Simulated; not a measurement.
# Ba2Ti2O6, r2SCAN: a self-consistent calculation at fixed positions

Program: an electronic-structure code (development build), plane waves with its own PAW datasets. The cell matches entry 1542140 of the Crystallography Open Database, at 1.021 times its volume per atom.

## Input

Lengths are in Å, energies in eV and positions fractional. Keys for the starting density, mixing and convergence are left out.

```yaml
crystal:
  lattice:
    - [4.02383736, 4.02383736, 0.0]
    - [0.0, 4.02383736, 4.02383736]
    - [4.02383736, 0.0, 4.02383736]
  atoms:
    - { symbol: Ba, position: [0.0, 0.0, 0.0] }
    - { symbol: Ba, position: [0.5, 0.5, 0.5] }
    - { symbol: Ti, position: [0.25, 0.25, 0.25] }
    - { symbol: Ti, position: [0.75, 0.75, 0.75] }
    - { symbol: O, position: [0.0, 0.5, 0.0] }
    - { symbol: O, position: [0.5, 0.0, 0.5] }
    - { symbol: O, position: [0.0, 0.0, 0.5] }
    - { symbol: O, position: [0.5, 0.5, 0.0] }
    - { symbol: O, position: [0.0, 0.5, 0.5] }
    - { symbol: O, position: [0.5, 0.0, 0.0] }
kpoints:
  mp_grid: { grid: [4, 4, 4], shift: [0.0, 0.0, 0.0] }
magnetization:
  spin_polarized: false
scf:
  occupations: { method: fermi_dirac }
hamiltonian:
  pseudopotentials: { kind: paw }
  xc: r2scan
basis:
  ecutwfc: 500
```

## Result

- Free energy: -20367.5512 eV per cell, -2036.7551 eV per atom (its zero depends on the PAW datasets)
- Energy extrapolated to zero smearing: -20367.5512 eV per cell
- Valence electrons: 80
- k-points at the start of the run: 8
- Spin: not polarised

Electrons near each atom are the smooth valence density's integral over a sphere (radii in Å: Ba 1.40, Ti 1.40, O 0.95). The spheres may overlap, only waves up to 11 Å⁻¹ are summed, and the values aren't ionic charges.

| Atom | Electrons |
|---|---|
| Ba 1 | 7.43 |
| Ba 2 | 7.43 |
| Ti 3 | 11.54 |
| Ti 4 | 11.54 |
| O 5 | 5.73 |
| O 6 | 5.73 |
| O 7 | 5.73 |
| O 8 | 5.73 |
| O 9 | 5.73 |
| O 10 | 5.73 |

Long-wave Fourier components of the smooth valence density, as its integral over the cell times exp(-iG·r), in electrons:

| h k l | d, Å | Re | Im |
|---|---|---|---|
| 0 1 1 | 4.024 | -17.0 | 0.00 |
| 1 0 1 | 4.024 | -17.0 | 0.00 |
| 1 1 0 | 4.024 | -17.0 | 0.00 |
| 0 1 -1 | 2.845 | 11.0 | 0.00 |
| 1 0 -1 | 2.845 | 11.0 | 0.00 |
| 1 1 2 | 2.845 | 11.0 | 0.00 |
| 1 2 1 | 2.845 | 11.0 | 0.00 |
| 1 -1 0 | 2.845 | 11.0 | 0.00 |
| 2 1 1 | 2.845 | 11.0 | 0.00 |
| 0 0 2 | 2.323 | 14.4 | 0.00 |
| 0 2 0 | 2.323 | 14.4 | 0.00 |
| 2 0 0 | 2.323 | 14.4 | 0.00 |
| 2 2 2 | 2.323 | 14.4 | 0.00 |
| 0 2 2 | 2.012 | 29.9 | 0.00 |

This state isn't known to be the ground state.
